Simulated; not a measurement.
# V2Cu4Se8K2, a composed functional: a self-consistent calculation at fixed positions

Program: an electronic-structure code (development build), plane waves with its own PAW datasets. The cell is strained, with displaced atoms. It was generated, and needn't be a real material.

## Input

Lengths are in Å, energies in eV and positions fractional. Keys for the starting density, mixing and convergence are left out.

```yaml
crystal:
  lattice:
    - [-7.781021, -0.07685, 0.037893]
    - [-0.02782, -0.004816, 5.55139]
    - [0.079786, 9.412803, 2.767698]
  atoms:
    - { symbol: V, position: [0.727837, 0.871361, 0.785783] }
    - { symbol: V, position: [0.258017, 0.622938, 0.21535] }
    - { symbol: Cu, position: [0.739793, 0.418182, 0.789655] }
    - { symbol: Cu, position: [0.231655, 0.172904, 0.211517] }
    - { symbol: Cu, position: [0.523424, 0.68129, 0.003151] }
    - { symbol: Cu, position: [0.966195, 0.747703, 0.995947] }
    - { symbol: Se, position: [0.726464, 0.039271, 0.957448] }
    - { symbol: Se, position: [0.238254, 0.987643, 0.025191] }
    - { symbol: Se, position: [0.504899, 0.599407, 0.781329] }
    - { symbol: Se, position: [0.520599, 0.343148, 0.23304] }
    - { symbol: Se, position: [0.00575, 0.645377, 0.7937] }
    - { symbol: Se, position: [0.968392, 0.376418, 0.238688] }
    - { symbol: Se, position: [0.732724, 0.215733, 0.570187] }
    - { symbol: Se, position: [0.233175, 0.796507, 0.439736] }
    - { symbol: K, position: [0.749431, 0.813384, 0.361074] }
    - { symbol: K, position: [0.233319, 0.216672, 0.602504] }
kpoints:
  mp_grid: { grid: [3, 4, 2], shift: [0.0, 0.0, 0.0] }
magnetization:
  spin_polarized: false
scf:
  occupations: { method: fermi_dirac }
  lower_state_search: "off"
hamiltonian:
  pseudopotentials: { kind: paw }
  xc: { exchange: { b88: 0.3, slater: 0.7 }, correlation: lda }
basis:
  ecutwfc: 420
```

## Result

- Free energy: -78555.6343 eV per cell, -4909.7271 eV per atom (its zero depends on the PAW datasets)
- Energy extrapolated to zero smearing: -78555.6031 eV per cell
- Valence electrons: 248
- k-points at the start of the run: 14
- Spin: not polarised

Electrons near each atom are the smooth valence density's integral over a sphere (radii in Å: V 1.40, Cu 1.40, Se 1.40, K 1.40). The spheres may overlap, only waves up to 11 Å⁻¹ are summed, and the values aren't ionic charges.

| Atom | Electrons |
|---|---|
| V 1 | 12.71 |
| V 2 | 12.07 |
| Cu 3 | 19.10 |
| Cu 4 | 18.72 |
| Cu 5 | 18.55 |
| Cu 6 | 18.66 |
| Se 7 | 15.39 |
| Se 8 | 15.08 |
| Se 9 | 15.42 |
| Se 10 | 14.98 |
| Se 11 | 15.13 |
| Se 12 | 14.97 |
| Se 13 | 14.97 |
| Se 14 | 14.92 |
| K 15 | 7.78 |
| K 16 | 7.79 |

Long-wave Fourier components of the smooth valence density, as its integral over the cell times exp(-iG·r), in electrons:

| h k l | d, Å | Re | Im |
|---|---|---|---|
| 0 0 1 | 9.414 | 50.7 | 0.46 |
| 1 0 0 | 7.780 | -2.01 | 11.2 |
| 1 0 -1 | 6.056 | 57.2 | 12.8 |
| 1 0 1 | 5.939 | -60.0 | 3.03 |
| 0 1 0 | 5.327 | -13.6 | 19.6 |
| 0 1 1 | 5.322 | -24.0 | 23.4 |
| 0 0 2 | 4.707 | -21.9 | 9.70 |
| 1 1 0 | 4.426 | 16.0 | -5.93 |
| 1 1 1 | 4.401 | -15.3 | 6.80 |
| 1 -1 -1 | 4.385 | 21.6 | -0.41 |
| 1 -1 0 | 4.365 | -0.49 | -17.7 |
| 0 1 -1 | 4.161 | 26.2 | 39.2 |
| 0 1 2 | 4.155 | 15.5 | 32.8 |
| 1 0 -2 | 4.063 | 28.0 | -5.85 |

This state isn't known to be the ground state.
